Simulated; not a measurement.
# Bi2Mg2Ba, a composed functional: a self-consistent calculation at fixed positions

Program: an electronic-structure code (development build), plane waves with its own PAW datasets. The cell matches entry 7221204 of the Crystallography Open Database, at 1.020 times its volume per atom.

## Input

Lengths are in Å, energies in eV and positions fractional. Keys for the starting density, mixing and convergence are left out.

```yaml
crystal:
  lattice:
    - [2.44628, 4.237078, 0.0]
    - [-2.44628, 4.237078, 0.0]
    - [0.0, 0.0, 8.275071]
  atoms:
    - { symbol: Bi, position: [0.3333, 0.3334, 0.2641] }
    - { symbol: Bi, position: [0.6667, 0.6666, 0.7359] }
    - { symbol: Mg, position: [0.3333, 0.3334, 0.6274] }
    - { symbol: Mg, position: [0.6667, 0.6666, 0.3726] }
    - { symbol: Ba, position: [0.0, 0.0, 0.0] }
kpoints:
  mp_grid: { grid: [3, 3, 1], shift: [0, 0, 0] }
magnetization:
  spin_polarized: false
scf:
  occupations: { method: fermi_dirac }
hamiltonian:
  pseudopotentials: { kind: paw }
  xc:
    exchange: pbe
    correlation: pbe
    exx: { coeff: 0.311, omega: 0.164 }
basis:
  ecutwfc: 420
```

## Result

The hybrid ran on the mesh above. Its free energy and density were then corrected to a 4×4×2 mesh, by adding the change that a PBE run showed between the two meshes.

- Free energy: -34610.3130 eV per cell, -6922.0626 eV per atom (its zero depends on the PAW datasets)
- Valence electrons: 60
- k-points at the start of the run: 4
- Spin: not polarised

Electrons near each atom are the smooth valence density's integral over a sphere (radii in Å: Bi 1.40, Mg 1.40, Ba 1.40). The spheres may overlap, only waves up to 11 Å⁻¹ are summed, and the values aren't ionic charges.

| Atom | Electrons |
|---|---|
| Bi 1 | 13.03 |
| Bi 2 | 13.03 |
| Mg 3 | 8.79 |
| Mg 4 | 8.79 |
| Ba 5 | 7.33 |

Long-wave Fourier components of the smooth valence density, as its integral over the cell times exp(-iG·r), in electrons:

| h k l | d, Å | Re | Im |
|---|---|---|---|
| 0 0 1 | 8.275 | -7.07 | 0.00 |
| 0 1 0 | 4.237 | -13.3 | 0.00 |
| 1 0 0 | 4.237 | -13.3 | 0.00 |
| 1 1 0 | 4.237 | -13.3 | 0.00 |
| 0 0 2 | 4.138 | -15.9 | 0.00 |
| 0 1 1 | 3.771 | 3.59 | 0.00 |
| 0 1 -1 | 3.771 | 18.5 | 0.00 |
| 1 0 1 | 3.771 | 3.58 | 0.00 |
| 1 0 -1 | 3.771 | 18.5 | 0.00 |
| 1 1 1 | 3.771 | 18.5 | 0.00 |
| 1 1 -1 | 3.771 | 3.58 | 0.00 |
| 0 1 2 | 2.960 | 1.45 | 0.00 |
| 0 1 -2 | 2.960 | 21.0 | 0.00 |
| 1 0 2 | 2.960 | 1.44 | 0.00 |

This state isn't known to be the ground state.
